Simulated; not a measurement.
# Pd4As4S4, LDA: a self-consistent calculation at fixed positions

Program: an electronic-structure code (development build), plane waves with its own PAW datasets. The cell is a slab in vacuum. It was generated, and needn't be a real material.

## Input

Lengths are in Å, energies in eV and positions fractional. Keys for the starting density, mixing and convergence are left out.

```yaml
crystal:
  lattice:
    - [5.951179, 0.0, 0.0]
    - [0.0228, -5.921431, 0.0]
    - [0.0, 0.0, 14.30691]
  atoms:
    - { symbol: Pd, position: [0.9942, 0.99722, 0.306589] }
    - { symbol: Pd, position: [0.492487, 0.997111, 0.099589] }
    - { symbol: Pd, position: [0.001254, 0.505872, 0.104276] }
    - { symbol: Pd, position: [0.484974, 0.493056, 0.307551] }
    - { symbol: As, position: [0.613465, 0.614534, 0.146983] }
    - { symbol: As, position: [0.101044, 0.384365, 0.260633] }
    - { symbol: As, position: [0.385201, 0.884169, 0.357351] }
    - { symbol: As, position: [0.879723, 0.116013, 0.053971] }
    - { symbol: S, position: [0.393388, 0.386708, 0.060766] }
    - { symbol: S, position: [0.8783, 0.608942, 0.355786] }
    - { symbol: S, position: [0.61001, 0.103844, 0.266743] }
    - { symbol: S, position: [0.106432, 0.885294, 0.144761] }
kpoints:
  mp_grid: { grid: [3, 3, 1], shift: [0.0, 0.0, 0.0] }
magnetization:
  spin_polarized: false
scf:
  occupations: { method: fermi_dirac }
  lower_state_search: "off"
hamiltonian:
  pseudopotentials: { kind: paw }
  xc: lda
basis:
  ecutwfc: 420
```

## Result

- Free energy: -49952.5766 eV per cell, -4162.7147 eV per atom (its zero depends on the PAW datasets)
- Energy extrapolated to zero smearing: -49952.4712 eV per cell
- Valence electrons: 156
- k-points at the start of the run: 5
- Spin: not polarised

Electrons near each atom are the smooth valence density's integral over a sphere (radii in Å: Pd 1.40, As 1.40, S 1.32). The spheres may overlap, only waves up to 11 Å⁻¹ are summed, and the values aren't ionic charges.

| Atom | Electrons |
|---|---|
| Pd 1 | 17.36 |
| Pd 2 | 17.36 |
| Pd 3 | 17.44 |
| Pd 4 | 17.37 |
| As 5 | 14.16 |
| As 6 | 14.16 |
| As 7 | 13.99 |
| As 8 | 13.96 |
| S 9 | 5.30 |
| S 10 | 5.23 |
| S 11 | 5.35 |
| S 12 | 5.36 |

Long-wave Fourier components of the smooth valence density, as the integral over the cell of the density times exp(-iG·r), in electrons:

| h k l | d, Å | Re | Im |
|---|---|---|---|
| 0 0 1 | 14.307 | 33.1 | -114 |
| 0 0 2 | 7.154 | -29.0 | -19.0 |
| 1 0 0 | 5.951 | 0.17 | -0.22 |
| 0 1 0 | 5.921 | -0.02 | 0.53 |
| 1 0 1 | 5.495 | 1.39 | 13.1 |
| 1 0 -1 | 5.495 | 9.11 | 11.5 |
| 0 1 1 | 5.471 | 1.96 | -4.73 |
| 0 1 -1 | 5.471 | -4.10 | -14.2 |
| 0 0 3 | 4.769 | 27.7 | -25.4 |
| 1 0 2 | 4.575 | 14.1 | 5.96 |
| 1 0 -2 | 4.575 | -14.1 | 12.6 |
| 0 1 2 | 4.561 | 7.47 | 5.07 |
| 0 1 -2 | 4.561 | 16.4 | -10.3 |
| 1 1 0 | 4.206 | -0.01 | -14.5 |

This state isn't known to be the ground state.
